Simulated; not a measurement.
# Pd2O2, PBE +U: a self-consistent calculation at fixed positions

Program: an electronic-structure code (development build), plane waves with its own PAW datasets. The cell is a known structure type with other elements put in, at an estimated volume. It was generated, and needn't be a real material.

## Input

Lengths are in Å, energies in eV and positions fractional. Keys for the starting density, mixing and convergence are left out.

```yaml
crystal:
  lattice:
    - [4.46099863, 2.23049932, 2.23049932]
    - [2.23049932, 4.46099863, 2.23049932]
    - [2.23049932, 2.23049932, 4.46099863]
  atoms:
    - { symbol: Pd, position: [0.0, 0.0, 0.0], spin: 1.0 }
    - { symbol: Pd, position: [0.5, 0.5, 0.5], spin: 1.0 }
    - { symbol: O, position: [0.25, 0.25, 0.25] }
    - { symbol: O, position: [0.75, 0.75, 0.75] }
kpoints:
  mp_grid: { grid: [7, 7, 7], shift: [0.5, 0.5, 0.5] }
magnetization:
  spin_polarized: true
scf:
  occupations: { method: fermi_dirac }
hamiltonian:
  pseudopotentials: { kind: paw }
  xc: pbe
  hubbard:
    sites: [{ species: Pd, l: d, u_eff: 3.15 }]
    projectors: all-electron-ortho-atomic
basis:
  ecutwfc: 420
```

## Result

- Free energy: -15073.2404 eV per cell, -3768.3101 eV per atom (its zero depends on the PAW datasets)
- Energy extrapolated to zero smearing: -15073.2390 eV per cell
- Valence electrons: 48
- k-points at the start of the run: 172 (the crystal's symmetry wasn't imposed)
- Spin: collinear
- Total spin moment of the cell: about 0.0 μB

Electrons near each atom are the smooth valence density's integral over a sphere (radii in Å: Pd 1.40, O 0.95). The spheres may overlap, only waves up to 11 Å⁻¹ are summed, and the values aren't ionic charges. The spin moments are the program's own, from other spheres that don't overlap.

| Atom | Electrons | Spin moment, μB |
|---|---|---|
| Pd 1 | 17.19 | -0.99 |
| Pd 2 | 17.19 | 0.99 |
| O 3 | 5.59 | 0.00 |
| O 4 | 5.59 | 0.00 |

Long-wave Fourier components of the smooth valence density, as the integral over the cell of the density times exp(-iG·r), in electrons:

| h k l | d, Å | Re | Im |
|---|---|---|---|
| 2 2 2 | 2.576 | 12.4 | 0.00 |
| 1 1 0 | 2.576 | 12.4 | 0.00 |
| 0 1 1 | 2.576 | 12.4 | 0.00 |
| 1 0 1 | 2.576 | 12.4 | 0.00 |
| 1 2 1 | 2.231 | 24.1 | 0.00 |
| 2 1 1 | 2.231 | 24.1 | 0.00 |
| 1 1 2 | 2.231 | 24.1 | 0.00 |
| 3 2 3 | 1.577 | 13.6 | 0.00 |
| 3 3 2 | 1.577 | 13.6 | 0.00 |
| 2 3 3 | 1.577 | 13.6 | 0.00 |
| 1 0 -1 | 1.577 | 13.6 | 0.00 |
| 1 -1 0 | 1.577 | 13.6 | 0.00 |
| 0 1 -1 | 1.577 | 13.6 | 0.00 |
| 4 3 3 | 1.345 | 3.49 | 0.00 |

This state isn't known to be the ground state.
